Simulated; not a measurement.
# Ru2O4, r2SCAN: a self-consistent calculation at fixed positions

Program: an electronic-structure code (development build), plane waves with its own PAW datasets. The cell is strained, with displaced atoms. It was generated, and needn't be a real material.

## Input

Lengths are in Å, energies in eV and positions fractional. Keys for the starting density, mixing and convergence are left out.

```yaml
crystal:
  lattice:
    - [4.575819, -0.083613, -0.124888]
    - [-0.083613, 4.353092, -0.072564]
    - [-0.086096, -0.050024, 3.043742]
  atoms:
    - { symbol: Ru, position: [0.998841, 0.998343, 0.991058] }
    - { symbol: Ru, position: [0.501674, 0.499788, 0.500866] }
    - { symbol: O, position: [0.318239, 0.31364, 0.998937] }
    - { symbol: O, position: [0.181995, 0.798426, 0.508864] }
    - { symbol: O, position: [0.693973, 0.706033, 0.008582] }
    - { symbol: O, position: [0.800071, 0.182564, 0.497638] }
kpoints:
  mp_grid: { grid: [4, 4, 6], shift: [0.5, 0.5, 0.5] }
magnetization:
  spin_polarized: false
scf:
  occupations: { method: fermi_dirac }
  lower_state_search: "off"
hamiltonian:
  pseudopotentials: { kind: paw }
  xc: r2scan
basis:
  ecutwfc: 500
```

## Result

- Free energy: -14052.0196 eV per cell, -2342.0033 eV per atom (its zero depends on the PAW datasets)
- Energy extrapolated to zero smearing: -14051.9560 eV per cell
- Valence electrons: 56
- k-points at the start of the run: 48
- Spin: not polarised

Electrons near each atom are the smooth valence density's integral over a sphere (radii in Å: Ru 1.40, O 0.95). The spheres may overlap, only waves up to 11 Å⁻¹ are summed, and the values aren't ionic charges.

| Atom | Electrons |
|---|---|
| Ru 1 | 16.10 |
| Ru 2 | 16.06 |
| O 3 | 5.85 |
| O 4 | 5.78 |
| O 5 | 5.85 |
| O 6 | 5.78 |

Long-wave Fourier components of the smooth valence density, as the integral over the cell of the density times exp(-iG·r), in electrons:

| h k l | d, Å | Re | Im |
|---|---|---|---|
| 1 0 0 | 4.568 | -0.19 | 0.59 |
| 0 1 0 | 4.349 | 0.26 | 0.55 |
| 1 -1 0 | 3.213 | 22.4 | 0.08 |
| 1 1 0 | 3.090 | 21.7 | 1.80 |
| 0 0 1 | 3.039 | -0.05 | 0.57 |
| 1 0 -1 | 2.599 | 10.1 | -0.63 |
| 0 1 -1 | 2.533 | 10.7 | -0.40 |
| 1 0 1 | 2.467 | 10.3 | 0.45 |
| 0 1 1 | 2.451 | 10.2 | 0.57 |
| 2 0 0 | 2.284 | 3.98 | -0.24 |
| 1 1 -1 | 2.238 | -11.8 | -0.79 |
| 1 -1 -1 | 2.223 | 11.7 | 0.05 |
| 1 -1 1 | 2.192 | 11.8 | 0.34 |
| 0 2 0 | 2.175 | 3.09 | 0.21 |

This state isn't known to be the ground state.
